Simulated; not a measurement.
# Sn4Cu4Tb3, PBE: a self-consistent calculation at fixed positions

Program: an electronic-structure code (development build), plane waves with its own PAW datasets. The cell is a known structure type with other elements put in, then strained and with its atoms displaced. It was generated, and needn't be a real material.

## Input

Lengths are in Å, energies in eV and positions fractional. Keys for the starting density, mixing and convergence are left out.

```yaml
crystal:
  lattice:
    - [-0.095012, -0.070708, 4.514415]
    - [-0.149006, -7.047287, 0.111939]
    - [7.719169, 3.715221, -2.470877]
  atoms:
    - { symbol: Sn, position: [0.228585, 0.709697, 0.41675] }
    - { symbol: Sn, position: [0.816335, 0.271899, 0.553513] }
    - { symbol: Cu, position: [0.357089, 0.164737, 0.688972] }
    - { symbol: Cu, position: [0.67884, 0.830946, 0.337155] }
    - { symbol: Cu, position: [0.353563, 0.525283, 0.662073] }
    - { symbol: Cu, position: [0.67181, 0.492788, 0.336709] }
    - { symbol: Sn, position: [0.549423, 0.840105, 0.008266] }
    - { symbol: Sn, position: [0.517239, 0.134077, 0.002619] }
    - { symbol: Tb, position: [0.162406, 0.117345, 0.240952] }
    - { symbol: Tb, position: [0.883084, 0.892028, 0.758781] }
    - { symbol: Tb, position: [0.003598, 0.525142, 0.0142] }
kpoints:
  mp_grid: { grid: [4, 3, 3], shift: [0.0, 0.5, 0.5] }
magnetization:
  spin_polarized: false
scf:
  occupations: { method: fermi_dirac }
  lower_state_search: "off"
hamiltonian:
  pseudopotentials: { kind: paw }
  xc: pbe
basis:
  ecutwfc: 420
```

## Result

- Free energy: -80413.5978 eV per cell, -7310.3271 eV per atom (its zero depends on the PAW datasets)
- Energy extrapolated to zero smearing: -80412.3045 eV per cell
- Valence electrons: 189
- k-points at the start of the run: 19
- Spin: not polarised

Electrons near each atom are the smooth valence density's integral over a sphere (radii in Å: Sn 1.40, Cu 1.40, Tb 1.40). The spheres may overlap, only waves up to 11 Å⁻¹ are summed, and the values aren't ionic charges.

| Atom | Electrons |
|---|---|
| Sn 1 | 12.41 |
| Sn 2 | 12.30 |
| Cu 3 | 18.40 |
| Cu 4 | 18.56 |
| Cu 5 | 18.38 |
| Cu 6 | 18.51 |
| Sn 7 | 12.99 |
| Sn 8 | 12.96 |
| Tb 9 | 16.91 |
| Tb 10 | 16.88 |
| Tb 11 | 16.80 |

Long-wave Fourier components of the smooth valence density, as its integral over the cell times exp(-iG·r), in electrons:

| h k l | d, Å | Re | Im |
|---|---|---|---|
| 0 0 1 | 7.587 | -13.6 | -3.30 |
| 0 1 -1 | 6.488 | 1.24 | -2.40 |
| 0 1 0 | 6.289 | 1.18 | 5.02 |
| 1 0 -1 | 4.372 | -11.5 | 2.31 |
| 1 0 0 | 4.276 | -17.3 | 3.96 |
| 0 1 -2 | 4.189 | 15.4 | 2.00 |
| 0 1 1 | 4.031 | 25.5 | 4.34 |
| 1 1 -1 | 3.851 | 7.10 | -0.56 |
| 0 0 2 | 3.794 | -15.1 | 1.55 |
| 1 -1 0 | 3.746 | 13.7 | -0.36 |
| 0 2 -1 | 3.520 | 13.7 | -4.52 |
| 1 1 -2 | 3.516 | -17.9 | 1.11 |
| 1 0 -2 | 3.437 | 32.6 | 8.75 |
| 1 -1 -1 | 3.376 | -14.2 | -4.98 |

This state isn't known to be the ground state.
